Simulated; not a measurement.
# Si2B2, a composed functional: a self-consistent calculation at fixed positions

Program: an electronic-structure code (development build), plane waves with its own PAW datasets. The cell is a known structure type with other elements put in, at an estimated volume. It was generated, and needn't be a real material.

## Input

Lengths are in Å, energies in eV and positions fractional. Keys for the starting density, mixing and convergence are left out.

```yaml
crystal:
  lattice:
    - [1.651976, 2.861305, 0.0]
    - [-1.651976, 2.861305, 0.0]
    - [0.0, 0.0, 4.61225]
  atoms:
    - { symbol: Si, position: [0.3333, 0.3334, 0.25] }
    - { symbol: Si, position: [0.6666, 0.6667, 0.75] }
    - { symbol: B, position: [0.0, 0.0, 0.0] }
    - { symbol: B, position: [0.0, 0.0, 0.5] }
kpoints:
  mp_grid: { grid: [6, 6, 4], shift: [0.0, 0.0, 0.5] }
magnetization:
  spin_polarized: false
scf:
  occupations: { method: cold, width: 0.1298 }
  lower_state_search: "off"
hamiltonian:
  pseudopotentials: { kind: paw }
  xc: { exchange: { pbe: 0.48, slater: 0.52 }, correlation: pbe }
basis:
  ecutwfc: 420
```

## Result

- Free energy: -1527.8788 eV per cell, -381.9697 eV per atom (its zero depends on the PAW datasets)
- Energy extrapolated to zero smearing: -1527.8810 eV per cell
- Valence electrons: 14
- k-points at the start of the run: 26
- Spin: not polarised

Electrons near each atom are the smooth valence density's integral over a sphere (radii in Å: Si 1.40, B 1.15). The spheres may overlap, only waves up to 11 Å⁻¹ are summed, and the values aren't ionic charges.

| Atom | Electrons |
|---|---|
| Si 1 | 3.64 |
| Si 2 | 3.64 |
| B 3 | 2.89 |
| B 4 | 2.89 |

Long-wave Fourier components of the smooth valence density, as its integral over the cell times exp(-iG·r), in electrons:

| h k l | d, Å | Re | Im |
|---|---|---|---|
| 0 1 0 | 2.861 | 1.63 | 0.00 |
| 1 0 0 | 2.861 | 1.63 | 0.00 |
| 1 1 0 | 2.861 | 1.63 | 0.00 |
| 0 1 1 | 2.431 | -0.77 | 0.00 |
| 0 1 -1 | 2.431 | 0.77 | 0.00 |
| 1 0 1 | 2.431 | -0.77 | 0.00 |
| 1 0 -1 | 2.431 | 0.77 | 0.00 |
| 1 1 1 | 2.431 | 0.77 | 0.00 |
| 1 1 -1 | 2.431 | -0.77 | 0.00 |
| 0 0 2 | 2.306 | 1.05 | 0.00 |
| 0 1 2 | 1.796 | 0.41 | 0.00 |
| 0 1 -2 | 1.796 | 0.41 | 0.00 |
| 1 0 2 | 1.796 | 0.41 | 0.00 |
| 1 0 -2 | 1.796 | 0.41 | 0.00 |

This state isn't known to be the ground state.
